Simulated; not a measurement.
# F4Pb, a composed functional: a self-consistent calculation at fixed positions

Program: an electronic-structure code (development build), plane waves with its own PAW datasets. The cell matches entry 1528583 of the Crystallography Open Database, at 1.047 times its volume per atom.

## Input

Lengths are in Å, energies in eV and positions fractional. Keys for the starting density, mixing and convergence are left out.

```yaml
crystal:
  lattice:
    - [-2.15613156, 2.15613156, 4.076698]
    - [2.15613156, -2.15613156, 4.076698]
    - [2.15613156, 2.15613156, -4.076698]
  atoms:
    - { symbol: F, position: [0.245, 0.245, 0.0] }
    - { symbol: F, position: [0.755, 0.755, 0.0] }
    - { symbol: F, position: [0.5, 0.0, 0.5] }
    - { symbol: F, position: [0.0, 0.5, 0.5] }
    - { symbol: Pb, position: [0.0, 0.0, 0.0] }
kpoints:
  mp_grid: { grid: [5, 5, 6], shift: [0.0, 0.0, 0.0] }
magnetization:
  spin_polarized: false
scf:
  occupations: { method: methfessel_paxton, width: 0.0137 }
  lower_state_search: "off"
hamiltonian:
  pseudopotentials: { kind: paw }
  xc: { exchange: pbe, correlation: pbe }
basis:
  ecutwfc: 420
```

## Result

- Free energy: -15137.8823 eV per cell, -3027.5765 eV per atom (its zero depends on the PAW datasets)
- Energy extrapolated to zero smearing: -15137.8823 eV per cell
- Valence electrons: 42
- k-points at the start of the run: 48
- Spin: not polarised

Electrons near each atom are the smooth valence density's integral over a sphere (radii in Å: F 0.96, Pb 1.40). The spheres may overlap, only waves up to 11 Å⁻¹ are summed, and the values aren't ionic charges.

| Atom | Electrons |
|---|---|
| F 1 | 6.64 |
| F 2 | 6.64 |
| F 3 | 6.70 |
| F 4 | 6.70 |
| Pb 5 | 12.12 |

Long-wave Fourier components of the smooth valence density, as its integral over the cell times exp(-iG·r), in electrons:

| h k l | d, Å | Re | Im |
|---|---|---|---|
| 1 1 -1 | 4.077 | 9.24 | 0.00 |
| 0 1 0 | 3.812 | 9.29 | 0.00 |
| 0 1 -1 | 3.812 | 9.29 | 0.00 |
| 1 0 0 | 3.812 | 9.29 | 0.00 |
| 1 0 -1 | 3.812 | 9.29 | 0.00 |
| 0 0 1 | 3.049 | 7.39 | 0.00 |
| 1 -1 0 | 3.049 | 7.40 | 0.00 |
| 0 2 -1 | 2.442 | -13.2 | 0.00 |
| 1 1 0 | 2.442 | -13.2 | 0.00 |
| 1 1 -2 | 2.442 | -13.2 | 0.00 |
| 2 0 -1 | 2.442 | -13.2 | 0.00 |
| 1 2 -2 | 2.299 | 4.52 | 0.00 |
| 1 2 -1 | 2.299 | 4.52 | 0.00 |
| 2 1 -2 | 2.299 | 4.52 | 0.00 |

This state isn't known to be the ground state.
